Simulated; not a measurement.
# Pb2Ti2O6, PBE +U: a self-consistent calculation at fixed positions

Program: an electronic-structure code (development build), plane waves with its own PAW datasets. The cell matches entry 1011028 of the Crystallography Open Database, at 0.990 times its volume per atom.

## Input

Lengths are in Å, energies in eV and positions fractional. Keys for the starting density, mixing and convergence are left out.

```yaml
crystal:
  lattice:
    - [3.98692174, 4.19723187, 0.0]
    - [0.0, 4.19723187, 3.86233044]
    - [3.98692174, 0.0, 3.86233044]
  atoms:
    - { symbol: Pb, position: [0.0, 0.0, 0.0] }
    - { symbol: Pb, position: [0.5, 0.5, 0.5] }
    - { symbol: Ti, position: [0.25, 0.25, 0.25] }
    - { symbol: Ti, position: [0.75, 0.75, 0.75] }
    - { symbol: O, position: [0.0, 0.5, 0.5] }
    - { symbol: O, position: [0.5, 0.0, 0.0] }
    - { symbol: O, position: [0.0, 0.0, 0.5] }
    - { symbol: O, position: [0.5, 0.5, 0.0] }
    - { symbol: O, position: [0.0, 0.5, 0.0] }
    - { symbol: O, position: [0.5, 0.0, 0.5] }
kpoints:
  mp_grid: { grid: [4, 4, 4], shift: [0.5, 0.0, 0.5] }
magnetization:
  spin_polarized: false
scf:
  occupations: { method: fermi_dirac, width: 0.0304 }
hamiltonian:
  pseudopotentials: { kind: paw }
  xc: pbe
  hubbard:
    projectors: all-electron-ortho-atomic
    sites: [{ species: Ti, l: d, u_eff: 5.51 }]
basis:
  ecutwfc: 420
```

## Result

- Free energy: -32215.2491 eV per cell, -3221.5249 eV per atom (its zero depends on the PAW datasets)
- Energy extrapolated to zero smearing: -32215.2491 eV per cell
- Valence electrons: 88
- k-points at the start of the run: 15
- Spin: not polarised

Electrons near each atom are the smooth valence density's integral over a sphere (radii in Å: Pb 1.40, Ti 1.40, O 0.95). The spheres may overlap, only waves up to 11 Å⁻¹ are summed, and the values aren't ionic charges.

| Atom | Electrons |
|---|---|
| Pb 1 | 11.76 |
| Pb 2 | 11.76 |
| Ti 3 | 11.51 |
| Ti 4 | 11.51 |
| O 5 | 5.74 |
| O 6 | 5.74 |
| O 7 | 5.64 |
| O 8 | 5.64 |
| O 9 | 5.69 |
| O 10 | 5.69 |

Eigenvalues of the Hubbard occupation matrices (for one spin):

- Ti 3 3d: 0.14 0.15 0.16 0.27 0.30
- Ti 4 3d: 0.14 0.15 0.16 0.27 0.30

Long-wave Fourier components of the smooth valence density, as the integral over the cell of the density times exp(-iG·r), in electrons:

| h k l | d, Å | Re | Im |
|---|---|---|---|
| 1 1 0 | 4.197 | -8.55 | 0.00 |
| 1 0 1 | 3.987 | -8.52 | 0.00 |
| 0 1 1 | 3.862 | -8.49 | 0.00 |
| 2 1 1 | 2.891 | 19.2 | 0.00 |
| 0 1 -1 | 2.891 | 19.2 | 0.00 |
| 1 0 -1 | 2.842 | 18.8 | 0.00 |
| 1 2 1 | 2.842 | 18.8 | 0.00 |
| 1 -1 0 | 2.774 | 18.3 | 0.00 |
| 1 1 2 | 2.774 | 18.3 | 0.00 |
| 0 2 0 | 2.314 | 21.5 | 0.00 |
| 2 0 0 | 2.314 | 21.5 | 0.00 |
| 2 2 2 | 2.314 | 21.5 | 0.00 |
| 0 0 2 | 2.314 | 21.5 | 0.00 |
| 2 2 0 | 2.099 | 39.0 | 0.00 |

This state isn't known to be the ground state.
